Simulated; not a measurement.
# Rh4S8, PBE: a self-consistent calculation at fixed positions

Program: an electronic-structure code (development build), plane waves with its own PAW datasets. The cell matches entry 5910087 of the Crystallography Open Database, at 0.990 times its volume per atom.

## Input

Lengths are in Å, energies in eV and positions fractional. Keys for the starting density, mixing and convergence are left out.

```yaml
crystal:
  lattice:
    - [5.550755, 0.0, 0.0]
    - [0.0, 5.550755, 0.0]
    - [0.0, 0.0, 5.550755]
  atoms:
    - { symbol: Rh, position: [0.0, 0.0, 0.0] }
    - { symbol: Rh, position: [0.5, 0.0, 0.5] }
    - { symbol: Rh, position: [0.5, 0.5, 0.0] }
    - { symbol: Rh, position: [0.0, 0.5, 0.5] }
    - { symbol: S, position: [0.384, 0.384, 0.384] }
    - { symbol: S, position: [0.116, 0.616, 0.884] }
    - { symbol: S, position: [0.884, 0.116, 0.616] }
    - { symbol: S, position: [0.616, 0.884, 0.116] }
    - { symbol: S, position: [0.616, 0.616, 0.616] }
    - { symbol: S, position: [0.884, 0.384, 0.116] }
    - { symbol: S, position: [0.116, 0.884, 0.384] }
    - { symbol: S, position: [0.384, 0.116, 0.884] }
kpoints:
  mp_grid: { grid: [3, 3, 3], shift: [0.0, 0.0, 0.0] }
magnetization:
  spin_polarized: false
scf:
  occupations: { method: fermi_dirac }
  lower_state_search: "off"
hamiltonian:
  pseudopotentials: { kind: paw }
  xc: pbe
basis:
  ecutwfc: 420
```

## Result

- Free energy: -32831.9048 eV per cell, -2735.9921 eV per atom (its zero depends on the PAW datasets)
- Energy extrapolated to zero smearing: -32831.7980 eV per cell
- Valence electrons: 116
- k-points at the start of the run: 4
- Spin: not polarised

Electrons near each atom are the smooth valence density's integral over a sphere (radii in Å: Rh 1.40, S 1.32). The spheres may overlap, only waves up to 11 Å⁻¹ are summed, and the values aren't ionic charges.

| Atom | Electrons |
|---|---|
| Rh 1 | 16.82 |
| Rh 2 | 16.82 |
| Rh 3 | 16.82 |
| Rh 4 | 16.82 |
| S 5 | 5.65 |
| S 6 | 5.65 |
| S 7 | 5.65 |
| S 8 | 5.65 |
| S 9 | 5.65 |
| S 10 | 5.65 |
| S 11 | 5.65 |
| S 12 | 5.65 |

Long-wave Fourier components of the smooth valence density, as its integral over the cell times exp(-iG·r), in electrons:

| h k l | d, Å | Re | Im |
|---|---|---|---|
| 1 1 1 | 3.205 | 35.7 | 0.00 |
| 1 1 -1 | 3.205 | 35.7 | 0.00 |
| 1 -1 1 | 3.205 | 35.7 | 0.00 |
| 1 -1 -1 | 3.205 | 35.7 | 0.00 |
| 0 0 2 | 2.775 | 41.8 | 0.00 |
| 0 2 0 | 2.775 | 41.8 | 0.00 |
| 2 0 0 | 2.775 | 41.8 | 0.00 |
| 0 2 1 | 2.482 | 9.09 | 0.00 |
| 0 2 -1 | 2.482 | -9.09 | 0.00 |
| 1 0 2 | 2.482 | 9.09 | 0.00 |
| 1 0 -2 | 2.482 | -9.09 | 0.00 |
| 2 1 0 | 2.482 | 9.09 | 0.00 |
| 2 -1 0 | 2.482 | -9.09 | 0.00 |
| 1 1 2 | 2.266 | -5.28 | 0.00 |

This state isn't known to be the ground state.
